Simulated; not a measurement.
# ErNi5, a composed functional: a self-consistent calculation at fixed positions

Program: an electronic-structure code (development build), plane waves with its own PAW datasets. The cell is a known structure type with other elements put in, at an estimated volume. It was generated, and needn't be a real material.

## Input

Lengths are in Å, energies in eV and positions fractional. Keys for the starting density, mixing and convergence are left out.

```yaml
crystal:
  lattice:
    - [2.437195, 4.221343, 0.0]
    - [-2.437195, 4.221343, 0.0]
    - [0.0, 0.0, 4.005608]
  atoms:
    - { symbol: Er, position: [0.0, 0.0, 0.0] }
    - { symbol: Ni, position: [0.5, 0.5, 0.5] }
    - { symbol: Ni, position: [0.5, 0.0, 0.5] }
    - { symbol: Ni, position: [0.0, 0.5, 0.5] }
    - { symbol: Ni, position: [0.3333, 0.3334, 0.0] }
    - { symbol: Ni, position: [0.6666, 0.6667, 0.0] }
kpoints:
  mp_grid: { grid: [3, 3, 3], shift: [0, 0, 0] }
magnetization:
  spin_polarized: false
scf:
  occupations: { method: gaussian, width: 0.2565 }
hamiltonian:
  pseudopotentials: { kind: paw }
  xc: { preset: r2scan0, exx: 0.17 }
basis:
  ecutwfc: 500
```

## Result

The hybrid ran on the mesh above. Its free energy and density were then corrected to a 4×4×5 mesh, by adding the change that an r2SCAN run showed between the two meshes.

- Free energy: -41308.3820 eV per cell, -6884.7303 eV per atom (its zero depends on the PAW datasets)
- Valence electrons: 112
- Spin: not polarised

Electrons near each atom are the smooth valence density's integral over a sphere (radii in Å: Er 1.40, Ni 1.38). The spheres may overlap, only waves up to 11 Å⁻¹ are summed, and the values aren't ionic charges.

| Atom | Electrons |
|---|---|
| Er 1 | 20.00 |
| Ni 2 | 17.91 |
| Ni 3 | 17.91 |
| Ni 4 | 17.92 |
| Ni 5 | 17.89 |
| Ni 6 | 17.89 |

Long-wave Fourier components of the smooth valence density, as its integral over the cell times exp(-iG·r), in electrons:

| h k l | d, Å | Re | Im |
|---|---|---|---|
| 0 1 0 | 4.221 | -13.7 | 0.00 |
| 1 0 0 | 4.221 | -13.7 | 0.00 |
| 1 1 0 | 4.221 | -13.7 | 0.00 |
| 0 0 1 | 4.006 | 1.74 | 0.00 |
| 0 1 1 | 2.906 | 14.2 | 0.00 |
| 0 1 -1 | 2.906 | 14.2 | 0.00 |
| 1 0 1 | 2.906 | 14.2 | 0.00 |
| 1 0 -1 | 2.906 | 14.2 | 0.00 |
| 1 1 1 | 2.906 | 14.2 | 0.00 |
| 1 1 -1 | 2.906 | 14.2 | 0.00 |
| 1 -1 0 | 2.437 | 24.6 | 0.02 |
| 1 2 0 | 2.437 | 24.6 | -0.01 |
| 2 1 0 | 2.437 | 24.6 | 0.01 |
| 0 2 0 | 2.111 | 32.8 | 0.01 |

This state isn't known to be the ground state.
